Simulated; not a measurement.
# C5SeNH11, r2SCAN: a self-consistent calculation at fixed positions

Program: an electronic-structure code (development build), plane waves with its own PAW datasets. The system is an isolated atom, molecule or cluster in a periodic box.

## Input

Lengths are in Å, energies in eV and positions fractional. Keys for the starting density, mixing and convergence are left out.

```yaml
crystal:
  lattice:
    - [14.955595, 0.0, 0.0]
    - [0.0, 17.505409, 0.0]
    - [0.0, 0.0, 14.641169]
  atoms:
    - { symbol: C, position: [0.40703637, 0.351423127, 0.526424215] }
    - { symbol: Se, position: [0.480494984, 0.431936705, 0.585293644] }
    - { symbol: C, position: [0.41447931, 0.520198922, 0.536728804] }
    - { symbol: C, position: [0.476182516, 0.574273119, 0.490859918] }
    - { symbol: C, position: [0.502971796, 0.558190212, 0.406665989] }
    - { symbol: C, position: [0.507911177, 0.645013755, 0.541213462] }
    - { symbol: "N", position: [0.592629173, 0.629503669, 0.587593491] }
    - { symbol: H, position: [0.454873315, 0.311028012, 0.494202515] }
    - { symbol: H, position: [0.371783138, 0.32248751, 0.576337713] }
    - { symbol: H, position: [0.366022992, 0.375742937, 0.476920089] }
    - { symbol: H, position: [0.376748861, 0.545588131, 0.592480838] }
    - { symbol: H, position: [0.3640559, 0.499262596, 0.489467436] }
    - { symbol: H, position: [0.549429668, 0.598203894, 0.371874173] }
    - { symbol: H, position: [0.483496654, 0.507800462, 0.37302371] }
    - { symbol: H, position: [0.51781056, 0.688971988, 0.490915179] }
    - { symbol: H, position: [0.459188845, 0.661284182, 0.587861343] }
    - { symbol: H, position: [0.580520517, 0.585670454, 0.628125827] }
    - { symbol: H, position: [0.6359441, 0.609283384, 0.536644525] }
kpoints:
  mp_grid: { grid: [1, 1, 1], shift: [0.0, 0.0, 0.0] }
magnetization:
  spin_polarized: false
scf:
  occupations: { method: fermi_dirac, width: 0.0836 }
  lower_state_search: "off"
hamiltonian:
  pseudopotentials: { kind: paw }
  xc: r2scan
basis:
  ecutwfc: 500
```

## Result

- Free energy: -7296.9095 eV per cell, -405.3839 eV per atom (its zero depends on the PAW datasets)
- Energy extrapolated to zero smearing: -7296.9095 eV per cell
- Valence electrons: 52
- k-points at the start of the run: 1
- Spin: not polarised

Electrons near each atom are the smooth valence density's integral over a sphere (radii in Å: C 1.06, Se 1.40, N 1.02, H 0.66). The spheres may overlap, only waves up to 11 Å⁻¹ are summed, and the values aren't ionic charges.

| Atom | Electrons |
|---|---|
| C 1 | 4.51 |
| Se 2 | 15.27 |
| C 3 | 4.53 |
| C 4 | 4.74 |
| C 5 | 4.64 |
| C 6 | 4.83 |
| N 7 | 5.48 |
| H 8 | 0.85 |
| H 9 | 0.95 |
| H 10 | 0.94 |
| H 11 | 0.89 |
| H 12 | 0.88 |
| H 13 | 0.85 |
| H 14 | 0.92 |
| H 15 | 0.91 |
| H 16 | 0.96 |
| H 17 | 1.03 |
| H 18 | 0.92 |

Long-wave Fourier components of the smooth valence density, as its integral over the cell times exp(-iG·r), in electrons:

| h k l | d, Å | Re | Im |
|---|---|---|---|
| 0 1 0 | 17.505 | -41.3 | 1.99 |
| 1 0 0 | 14.956 | -47.0 | -5.44 |
| 0 0 1 | 14.641 | -45.7 | 11.6 |
| 1 1 0 | 11.371 | 31.5 | 2.74 |
| 1 -1 0 | 11.371 | 43.6 | 6.59 |
| 0 1 1 | 11.231 | 37.7 | -10.5 |
| 0 1 -1 | 11.231 | 34.5 | 7.34 |
| 1 0 1 | 10.462 | 41.7 | -4.88 |
| 1 0 -1 | 10.462 | 40.6 | 15.6 |
| 1 1 1 | 8.981 | -29.8 | 3.17 |
| 1 1 -1 | 8.981 | -24.8 | -9.00 |
| 1 -1 1 | 8.981 | -36.9 | 3.71 |
| 1 -1 -1 | 8.981 | -39.2 | -16.1 |
| 0 2 0 | 8.753 | 17.5 | -2.13 |

This state isn't known to be the ground state.
